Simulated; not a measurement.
# Au2Sb4La2, a composed functional: a self-consistent calculation at fixed positions

Program: an electronic-structure code (development build), plane waves with its own PAW datasets. The cell is strained, with displaced atoms. It was generated, and needn't be a real material.

## Input

Lengths are in Å, energies in eV and positions fractional. Keys for the starting density, mixing and convergence are left out.

```yaml
crystal:
  lattice:
    - [4.387674, -0.001092, -0.005371]
    - [-0.001092, 4.39468, 7.3e-05]
    - [-0.012632, 0.000171, 10.36127]
  atoms:
    - { symbol: Au, position: [0.741584, 0.27287, 0.00646] }
    - { symbol: Au, position: [0.232473, 0.758988, 0.998933] }
    - { symbol: Sb, position: [0.249606, 0.241276, 0.16886] }
    - { symbol: Sb, position: [0.739413, 0.747864, 0.817614] }
    - { symbol: La, position: [0.202963, 0.210574, 0.759983] }
    - { symbol: La, position: [0.696261, 0.768651, 0.26117] }
    - { symbol: Sb, position: [0.744693, 0.213276, 0.47985] }
    - { symbol: Sb, position: [0.236993, 0.749079, 0.493416] }
kpoints:
  mp_grid: { grid: [4, 4, 2], shift: [0.0, 0.5, 0.0] }
magnetization:
  spin_polarized: false
scf:
  occupations: { method: fermi_dirac }
  lower_state_search: "off"
hamiltonian:
  pseudopotentials: { kind: paw }
  xc: { exchange: r2scan, correlation: pbesol }
basis:
  ecutwfc: 500
```

## Result

- Free energy: -64944.2578 eV per cell, -8118.0322 eV per atom (its zero depends on the PAW datasets)
- Energy extrapolated to zero smearing: -64944.2277 eV per cell
- Valence electrons: 120
- k-points at the start of the run: 16
- Spin: not polarised

Electrons near each atom are the smooth valence density's integral over a sphere (radii in Å: Au 1.40, Sb 1.40, La 1.40). The spheres may overlap, only waves up to 11 Å⁻¹ are summed, and the values aren't ionic charges.

| Atom | Electrons |
|---|---|
| Au 1 | 17.94 |
| Au 2 | 17.94 |
| Sb 3 | 13.32 |
| Sb 4 | 13.29 |
| La 5 | 8.25 |
| La 6 | 8.30 |
| Sb 7 | 13.17 |
| Sb 8 | 13.15 |

Long-wave Fourier components of the smooth valence density, as its integral over the cell times exp(-iG·r), in electrons:

| h k l | d, Å | Re | Im |
|---|---|---|---|
| 0 0 1 | 10.361 | 20.8 | -2.45 |
| 0 0 2 | 5.181 | 26.6 | 3.77 |
| 0 1 0 | 4.395 | 4.13 | 0.66 |
| 1 0 0 | 4.388 | 0.40 | 0.04 |
| 0 1 1 | 4.046 | -12.8 | -1.98 |
| 0 1 -1 | 4.046 | 6.01 | -1.73 |
| 1 0 -1 | 4.044 | 6.86 | -4.66 |
| 1 0 1 | 4.037 | -6.33 | 1.62 |
| 0 0 3 | 3.454 | -12.0 | -8.69 |
| 1 0 -2 | 3.352 | 17.8 | -0.98 |
| 0 1 2 | 3.351 | -16.2 | -0.32 |
| 0 1 -2 | 3.351 | 14.3 | -1.21 |
| 1 0 2 | 3.344 | -14.1 | -1.95 |
| 1 -1 0 | 3.106 | -15.9 | -1.23 |

This state isn't known to be the ground state.
